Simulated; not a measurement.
# MnCs2Cl6, RPBE: a self-consistent calculation at fixed positions

Program: an electronic-structure code (development build), plane waves with its own PAW datasets. The cell is a known structure type with other elements put in, then strained and with its atoms displaced. It was generated, and needn't be a real material.

## Input

Lengths are in Å, energies in eV and positions fractional. Keys for the starting density, mixing and convergence are left out.

```yaml
crystal:
  lattice:
    - [0.078242, 5.065209, 4.995082]
    - [5.086484, 0.05752, 5.015804]
    - [5.075181, 5.074628, 0.068823]
  atoms:
    - { symbol: Mn, position: [0.955103, 0.010419, 0.999623] }
    - { symbol: Cs, position: [0.309368, 0.185343, 0.242127] }
    - { symbol: Cs, position: [0.7365, 0.766255, 0.72924] }
    - { symbol: Cl, position: [0.807391, 0.242038, 0.220797] }
    - { symbol: Cl, position: [0.228998, 0.745171, 0.281172] }
    - { symbol: Cl, position: [0.242786, 0.762435, 0.80704] }
    - { symbol: Cl, position: [0.799703, 0.253311, 0.739074] }
    - { symbol: Cl, position: [0.256057, 0.232511, 0.742732] }
    - { symbol: Cl, position: [0.774266, 0.793717, 0.231974] }
kpoints:
  mp_grid: { grid: [3, 3, 3], shift: [0.0, 0.5, 0.5] }
magnetization:
  spin_polarized: false
scf:
  occupations: { method: cold, width: 0.0241 }
  lower_state_search: "off"
hamiltonian:
  pseudopotentials: { kind: paw }
  xc: rpbe
basis:
  ecutwfc: 420
```

## Result

- Free energy: -21773.0565 eV per cell, -2419.2285 eV per atom (its zero depends on the PAW datasets)
- Energy extrapolated to zero smearing: -21773.0555 eV per cell
- Valence electrons: 75
- k-points at the start of the run: 14
- Spin: not polarised

Electrons near each atom are the smooth valence density's integral over a sphere (radii in Å: Mn 1.40, Cs 1.40, Cl 1.28). The spheres may overlap, only waves up to 11 Å⁻¹ are summed, and the values aren't ionic charges.

| Atom | Electrons |
|---|---|
| Mn 1 | 14.93 |
| Cs 2 | 6.73 |
| Cs 3 | 6.73 |
| Cl 4 | 6.18 |
| Cl 5 | 6.16 |
| Cl 6 | 6.22 |
| Cl 7 | 6.26 |
| Cl 8 | 6.17 |
| Cl 9 | 6.39 |

Long-wave Fourier components of the smooth valence density, as its integral over the cell times exp(-iG·r), in electrons:

| h k l | d, Å | Re | Im |
|---|---|---|---|
| 1 1 1 | 5.873 | 18.5 | 1.72 |
| 0 1 0 | 5.784 | 19.1 | -0.61 |
| 0 0 1 | 5.766 | 14.7 | -0.15 |
| 1 0 0 | 5.752 | 15.3 | 3.12 |
| 0 1 1 | 5.041 | 13.1 | -3.17 |
| 1 0 1 | 5.041 | 11.8 | 3.09 |
| 1 1 0 | 4.970 | 11.7 | 1.82 |
| 1 1 2 | 3.588 | 11.5 | 8.46 |
| 1 2 1 | 3.571 | 11.2 | 6.19 |
| 2 1 1 | 3.556 | 9.41 | 5.15 |
| 1 -1 0 | 3.541 | 9.16 | 3.63 |
| 0 1 -1 | 3.523 | 10.3 | 1.06 |
| 1 0 -1 | 3.508 | 10.3 | 3.13 |
| 1 2 2 | 3.065 | 11.0 | 2.93 |

This state isn't known to be the ground state.
